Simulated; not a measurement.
# Pb2Ga4O8, a composed functional: a self-consistent calculation at fixed positions

Program: an electronic-structure code (development build), plane waves with its own PAW datasets. The cell is strained, with displaced atoms. It was generated, and needn't be a real material.

## Input

Lengths are in Å, energies in eV and positions fractional. Keys for the starting density, mixing and convergence are left out.

```yaml
crystal:
  lattice:
    - [2.840865, -0.030607, 4.555897]
    - [0.000216, 8.509331, -0.057617]
    - [-2.528346, -0.030743, 4.563908]
  atoms:
    - { symbol: Pb, position: [0.058759, 0.258606, 0.965153] }
    - { symbol: Pb, position: [0.938264, 0.756901, 0.011264] }
    - { symbol: Ga, position: [0.310047, 0.042049, 0.383187] }
    - { symbol: Ga, position: [0.645494, 0.938532, 0.681012] }
    - { symbol: Ga, position: [0.638512, 0.55667, 0.770407] }
    - { symbol: Ga, position: [0.331557, 0.449567, 0.385384] }
    - { symbol: O, position: [0.384646, 0.069431, 0.991044] }
    - { symbol: O, position: [0.381445, 0.456055, 0.981433] }
    - { symbol: O, position: [0.973085, 0.00857, 0.684607] }
    - { symbol: O, position: [0.015538, 0.491037, 0.670762] }
    - { symbol: O, position: [0.631028, 0.844783, 0.326831] }
    - { symbol: O, position: [0.669896, 0.553829, 0.331345] }
    - { symbol: O, position: [0.644617, 0.738231, 0.858708] }
    - { symbol: O, position: [0.377182, 0.2413, 0.47574] }
kpoints:
  mp_grid: { grid: [4, 2, 4], shift: [0.0, 0.5, 0.0] }
magnetization:
  spin_polarized: false
scf:
  occupations: { method: fermi_dirac, width: 0.132 }
  lower_state_search: "off"
hamiltonian:
  pseudopotentials: { kind: paw }
  xc: { exchange: { pbe: 0.69, b88: 0.31 }, correlation: pbesol }
basis:
  ecutwfc: 420
```

## Result

- Free energy: -43589.0406 eV per cell, -3113.5029 eV per atom (its zero depends on the PAW datasets)
- Energy extrapolated to zero smearing: -43589.0402 eV per cell
- Valence electrons: 128
- k-points at the start of the run: 16
- Spin: not polarised

Electrons near each atom are the smooth valence density's integral over a sphere (radii in Å: Pb 1.40, Ga 1.40, O 0.95). The spheres may overlap, only waves up to 11 Å⁻¹ are summed, and the values aren't ionic charges.

| Atom | Electrons |
|---|---|
| Pb 1 | 11.89 |
| Pb 2 | 12.53 |
| Ga 3 | 13.02 |
| Ga 4 | 12.71 |
| Ga 5 | 14.70 |
| Ga 6 | 13.43 |
| O 7 | 5.67 |
| O 8 | 5.94 |
| O 9 | 5.76 |
| O 10 | 5.83 |
| O 11 | 5.75 |
| O 12 | 5.63 |
| O 13 | 5.95 |
| O 14 | 5.74 |

Long-wave Fourier components of the smooth valence density, as the integral over the cell of the density times exp(-iG·r), in electrons:

| h k l | d, Å | Re | Im |
|---|---|---|---|
| 0 1 0 | 8.509 | -2.90 | 3.98 |
| 1 0 0 | 4.693 | -14.2 | -0.17 |
| 0 0 1 | 4.560 | 0.20 | 12.1 |
| 1 0 1 | 4.560 | -3.80 | 14.2 |
| 0 2 0 | 4.254 | 23.2 | 2.24 |
| 1 -1 0 | 4.120 | 34.8 | 1.96 |
| 1 1 0 | 4.098 | -30.8 | -4.48 |
| 1 -1 1 | 4.042 | -7.84 | 0.97 |
| 0 1 -1 | 4.031 | 2.45 | 5.65 |
| 0 1 1 | 4.007 | -11.5 | 5.68 |
| 1 1 1 | 3.997 | 7.05 | -5.27 |
| 1 -2 0 | 3.162 | -18.9 | -6.79 |
| 1 2 0 | 3.142 | -20.8 | -5.63 |
| 1 -2 1 | 3.132 | -33.5 | -4.08 |

This state isn't known to be the ground state.
